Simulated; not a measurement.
# O6YSr2Re, PBE: a self-consistent calculation at fixed positions

Program: an electronic-structure code (development build), plane waves with its own PAW datasets. The cell is a known structure type with other elements put in, then strained and with its atoms displaced. It was generated, and needn't be a real material.

## Input

Lengths are in Å, energies in eV and positions fractional. Keys for the starting density, mixing and convergence are left out.

```yaml
crystal:
  lattice:
    - [-0.101244, 4.098565, 4.070813]
    - [4.07638, -0.020645, 3.990214]
    - [4.108438, 4.050024, -0.052703]
  atoms:
    - { symbol: O, position: [0.7514, 0.241618, 0.253151] }
    - { symbol: O, position: [0.244063, 0.755575, 0.24548] }
    - { symbol: O, position: [0.258119, 0.753517, 0.749071] }
    - { symbol: O, position: [0.746763, 0.238593, 0.764971] }
    - { symbol: O, position: [0.245857, 0.25746, 0.74598] }
    - { symbol: O, position: [0.753904, 0.760967, 0.235852] }
    - { symbol: "Y", position: [0.50759, 0.503201, 0.499823] }
    - { symbol: Sr, position: [0.249733, 0.251639, 0.247373] }
    - { symbol: Sr, position: [0.750272, 0.755458, 0.7484] }
    - { symbol: Re, position: [0.989936, 0.002348, 0.994148] }
kpoints:
  mp_grid: { grid: [4, 4, 4], shift: [0.5, 0.5, 0.5] }
magnetization:
  spin_polarized: false
scf:
  occupations: { method: fermi_dirac }
  lower_state_search: "off"
hamiltonian:
  pseudopotentials: { kind: paw }
  xc: pbe
basis:
  ecutwfc: 420
```

## Result

- Free energy: -25219.6596 eV per cell, -2521.9660 eV per atom (its zero depends on the PAW datasets)
- Energy extrapolated to zero smearing: -25219.5697 eV per cell
- Valence electrons: 82
- k-points at the start of the run: 32
- Spin: not polarised

Electrons near each atom are the smooth valence density's integral over a sphere (radii in Å: O 0.95, Y 1.40, Sr 1.40, Re 1.40). The spheres may overlap, only waves up to 11 Å⁻¹ are summed, and the values aren't ionic charges.

| Atom | Electrons |
|---|---|
| O 1 | 5.70 |
| O 2 | 5.70 |
| O 3 | 5.71 |
| O 4 | 5.77 |
| O 5 | 5.71 |
| O 6 | 5.77 |
| Y 7 | 9.84 |
| Sr 8 | 7.98 |
| Sr 9 | 7.98 |
| Re 10 | 14.07 |

Long-wave Fourier components of the smooth valence density, as its integral over the cell times exp(-iG·r), in electrons:

| h k l | d, Å | Re | Im |
|---|---|---|---|
| 1 0 0 | 4.816 | 3.58 | 1.02 |
| 0 0 1 | 4.741 | 4.33 | 0.39 |
| 0 1 0 | 4.691 | 4.68 | 0.00 |
| 1 1 1 | 4.661 | 3.85 | 1.36 |
| 0 1 1 | 4.141 | 15.6 | -0.04 |
| 1 0 1 | 4.084 | 15.5 | 0.80 |
| 1 1 0 | 4.055 | 15.5 | 1.24 |
| 1 0 -1 | 2.945 | 13.2 | 1.09 |
| 1 -1 0 | 2.932 | 13.1 | 1.51 |
| 2 1 1 | 2.887 | 12.7 | -0.38 |
| 1 1 2 | 2.884 | 12.8 | 1.57 |
| 0 1 -1 | 2.868 | 12.8 | -0.06 |
| 1 2 1 | 2.852 | 12.6 | 0.67 |
| 1 -1 -1 | 2.525 | 2.73 | 0.43 |

This state isn't known to be the ground state.
